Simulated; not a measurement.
# O2S2La2Cu2, r2SCAN: a self-consistent calculation at fixed positions

Program: an electronic-structure code (development build), plane waves with its own PAW datasets. The cell matches entry 1532334 of the Crystallography Open Database, at 0.971 times its volume per atom.

## Input

Lengths are in Å, energies in eV and positions fractional. Keys for the starting density, mixing and convergence are left out.

```yaml
crystal:
  lattice:
    - [3.957326, 0.0, 0.0]
    - [0.0, 3.957326, 0.0]
    - [0.0, 0.0, 8.434469]
  atoms:
    - { symbol: O, position: [0.25, 0.75, 0.0] }
    - { symbol: O, position: [0.75, 0.25, 0.0] }
    - { symbol: S, position: [0.25, 0.25, 0.661] }
    - { symbol: S, position: [0.75, 0.75, 0.339] }
    - { symbol: La, position: [0.25, 0.25, 0.1478] }
    - { symbol: La, position: [0.75, 0.75, 0.8522] }
    - { symbol: Cu, position: [0.25, 0.75, 0.5] }
    - { symbol: Cu, position: [0.75, 0.25, 0.5] }
kpoints:
  mp_grid: { grid: [5, 5, 2], shift: [0.0, 0.0, 0.5] }
magnetization:
  spin_polarized: false
scf:
  occupations: { method: fermi_dirac }
  lower_state_search: "off"
hamiltonian:
  pseudopotentials: { kind: paw }
  xc: r2scan
basis:
  ecutwfc: 500
```

## Result

- Free energy: -28753.5341 eV per cell, -3594.1918 eV per atom (its zero depends on the PAW datasets)
- Energy extrapolated to zero smearing: -28753.5341 eV per cell
- Valence electrons: 84
- k-points at the start of the run: 6
- Spin: not polarised

Electrons near each atom are the smooth valence density's integral over a sphere (radii in Å: O 0.95, S 1.32, La 1.40, Cu 1.40). The spheres may overlap, only waves up to 11 Å⁻¹ are summed, and the values aren't ionic charges.

| Atom | Electrons |
|---|---|
| O 1 | 5.77 |
| O 2 | 5.77 |
| S 3 | 5.49 |
| S 4 | 5.49 |
| La 5 | 8.32 |
| La 6 | 8.32 |
| Cu 7 | 18.64 |
| Cu 8 | 18.64 |

Long-wave Fourier components of the smooth valence density, as its integral over the cell times exp(-iG·r), in electrons:

| h k l | d, Å | Re | Im |
|---|---|---|---|
| 0 0 1 | 8.434 | -19.3 | 0.00 |
| 0 0 2 | 4.217 | 36.5 | 0.00 |
| 0 1 1 | 3.583 | -2.53 | 0.00 |
| 0 1 -1 | 3.583 | 2.53 | 0.00 |
| 1 0 1 | 3.583 | -2.53 | 0.00 |
| 1 0 -1 | 3.583 | 2.53 | 0.00 |
| 0 1 2 | 2.886 | -11.7 | 0.00 |
| 0 1 -2 | 2.886 | 11.7 | 0.00 |
| 1 0 2 | 2.886 | -11.7 | 0.00 |
| 1 0 -2 | 2.886 | 11.7 | 0.00 |
| 0 0 3 | 2.812 | -21.6 | 0.00 |
| 1 1 0 | 2.798 | 25.2 | 0.00 |
| 1 -1 0 | 2.798 | -25.2 | 0.00 |
| 1 1 1 | 2.656 | -20.8 | 0.00 |

This state isn't known to be the ground state.
